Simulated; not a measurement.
# NbRu3, a composed functional: a self-consistent calculation at fixed positions

Program: an electronic-structure code (development build), plane waves with its own PAW datasets. The cell is a known structure type with other elements put in, at an estimated volume. It was generated, and needn't be a real material.

## Input

Lengths are in Å, energies in eV and positions fractional. Keys for the starting density, mixing and convergence are left out.

```yaml
crystal:
  lattice:
    - [0.0, 3.80061941, 0.0]
    - [3.80061941, 0.0, 0.0]
    - [1.90030971, 1.90030971, -3.88986022]
  atoms:
    - { symbol: Nb, position: [0.0, 0.0, 0.0], spin: 1.0 }
    - { symbol: Ru, position: [0.5, 0.5, 0.0], spin: 2.0 }
    - { symbol: Ru, position: [0.75, 0.25, 0.5], spin: 2.0 }
    - { symbol: Ru, position: [0.25, 0.75, 0.5], spin: 2.0 }
kpoints:
  mp_grid: { grid: [3, 3, 3], shift: [0, 0, 0] }
magnetization:
  spin_polarized: true
scf:
  occupations: { method: fermi_dirac }
hamiltonian:
  pseudopotentials: { kind: paw }
  xc: { exchange: pbe, correlation: pbe, exx: { coeff: 0.085 } }
basis:
  ecutwfc: 420
```

## Result

The hybrid ran on the mesh above. Its free energy and density were then corrected to a 5×5×5 mesh, by adding the change that a PBE run showed between the two meshes.

- Free energy: -22190.2600 eV per cell, -5547.5650 eV per atom (its zero depends on the PAW datasets)
- Valence electrons: 61
- k-points at the start of the run: 6
- Spin: collinear
- Total spin moment of the cell: about 0.3 μB

Electrons near each atom are the smooth valence density's integral over a sphere (radii in Å: Nb 1.40, Ru 1.40). The spheres may overlap, only waves up to 11 Å⁻¹ are summed, and the values aren't ionic charges. The spin moments are the program's own, from other spheres that don't overlap.

| Atom | Electrons | Spin moment, μB |
|---|---|---|
| Nb 1 | 11.70 | -0.01 |
| Ru 2 | 15.48 | 0.01 |
| Ru 3 | 15.49 | 0.13 |
| Ru 4 | 15.49 | 0.13 |

Long-wave Fourier components of the smooth valence density, as its integral over the cell times exp(-iG·r), in electrons:

| h k l | d, Å | Re | Im |
|---|---|---|---|
| 0 0 1 | 3.890 | -3.10 | 0.00 |
| 0 1 0 | 3.415 | -3.00 | 0.00 |
| 0 1 1 | 3.415 | -3.00 | 0.00 |
| 1 0 0 | 3.415 | -3.00 | 0.00 |
| 1 0 1 | 3.415 | -3.00 | 0.00 |
| 1 1 1 | 2.687 | -2.72 | 0.00 |
| 1 -1 0 | 2.687 | -2.72 | 0.00 |
| 1 1 0 | 2.211 | 24.5 | 0.00 |
| 1 1 2 | 2.211 | 24.5 | 0.00 |
| 1 -1 1 | 2.211 | 24.5 | 0.00 |
| 1 -1 -1 | 2.211 | 24.5 | 0.00 |
| 0 1 2 | 2.142 | -2.27 | 0.00 |
| 1 0 2 | 2.142 | -2.27 | 0.00 |
| 0 1 -1 | 2.142 | -2.27 | 0.00 |

This state isn't known to be the ground state.
